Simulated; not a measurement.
# Li5O4Sb, RPBE: a self-consistent calculation at fixed positions

Program: an electronic-structure code (development build), plane waves with its own PAW datasets. The cell is a crystal's, with a point defect. It was generated, and needn't be a real material.

## Input

Lengths are in Å, energies in eV and positions fractional. Keys for the starting density, mixing and convergence are left out.

```yaml
crystal:
  lattice:
    - [-0.00589, 3.834036, -0.016579]
    - [4.64602, -1.924206, 0.00844]
    - [1.804261, 0.019991, -5.289044]
  atoms:
    - { symbol: Li, position: [0.309137, 0.589917, 0.85264] }
    - { symbol: Li, position: [0.686901, 0.400012, 0.148679] }
    - { symbol: O, position: [0.874818, 0.701117, 0.830794] }
    - { symbol: Sb, position: [0.958601, 0.023595, 0.967254] }
    - { symbol: O, position: [0.140055, 0.301964, 0.666663] }
    - { symbol: O, position: [0.866592, 0.689245, 0.342809] }
    - { symbol: Li, position: [0.958782, 0.988456, 0.497825] }
    - { symbol: Li, position: [0.284971, 0.584562, 0.373317] }
    - { symbol: Li, position: [0.72553, 0.438251, 0.671964] }
    - { symbol: O, position: [0.482714, 0.022726, 0.005892] }
kpoints:
  mp_grid: { grid: [5, 4, 4], shift: [0.5, 0.5, 0.5] }
magnetization:
  spin_polarized: false
scf:
  occupations: { method: fermi_dirac }
  lower_state_search: "off"
hamiltonian:
  pseudopotentials: { kind: paw }
  xc: rpbe
basis:
  ecutwfc: 420
```

## Result

- Free energy: -9799.4638 eV per cell, -979.9464 eV per atom (its zero depends on the PAW datasets)
- Energy extrapolated to zero smearing: -9799.4638 eV per cell
- Valence electrons: 54
- k-points at the start of the run: 40
- Spin: not polarised

Electrons near each atom are the smooth valence density's integral over a sphere (radii in Å: Li 1.40, O 0.95, Sb 1.40). The spheres may overlap, only waves up to 11 Å⁻¹ are summed, and the values aren't ionic charges.

| Atom | Electrons |
|---|---|
| Li 1 | 3.73 |
| Li 2 | 3.56 |
| O 3 | 5.88 |
| Sb 4 | 14.59 |
| O 5 | 5.97 |
| O 6 | 5.75 |
| Li 7 | 3.72 |
| Li 8 | 4.10 |
| Li 9 | 4.64 |
| O 10 | 5.90 |

Long-wave Fourier components of the smooth valence density, as its integral over the cell times exp(-iG·r), in electrons:

| h k l | d, Å | Re | Im |
|---|---|---|---|
| 0 0 1 | 5.289 | 12.0 | 7.51 |
| 0 1 0 | 4.394 | 5.25 | 2.81 |
| 0 1 1 | 4.091 | 18.6 | -0.65 |
| 1 -1 0 | 3.522 | 11.6 | -1.57 |
| 1 0 0 | 3.507 | 14.6 | 5.84 |
| 1 0 1 | 3.126 | 2.46 | 7.86 |
| 1 -1 -1 | 3.111 | 4.52 | -4.08 |
| 0 1 -1 | 2.945 | 8.87 | -0.72 |
| 1 -1 1 | 2.780 | -3.42 | 3.85 |
| 1 0 -1 | 2.754 | -2.40 | -1.55 |
| 0 1 2 | 2.680 | 3.17 | -1.64 |
| 0 0 2 | 2.644 | 5.17 | 6.81 |
| 1 -2 -1 | 2.367 | 4.16 | 3.72 |
| 1 1 1 | 2.365 | 5.19 | -0.59 |

This state isn't known to be the ground state.
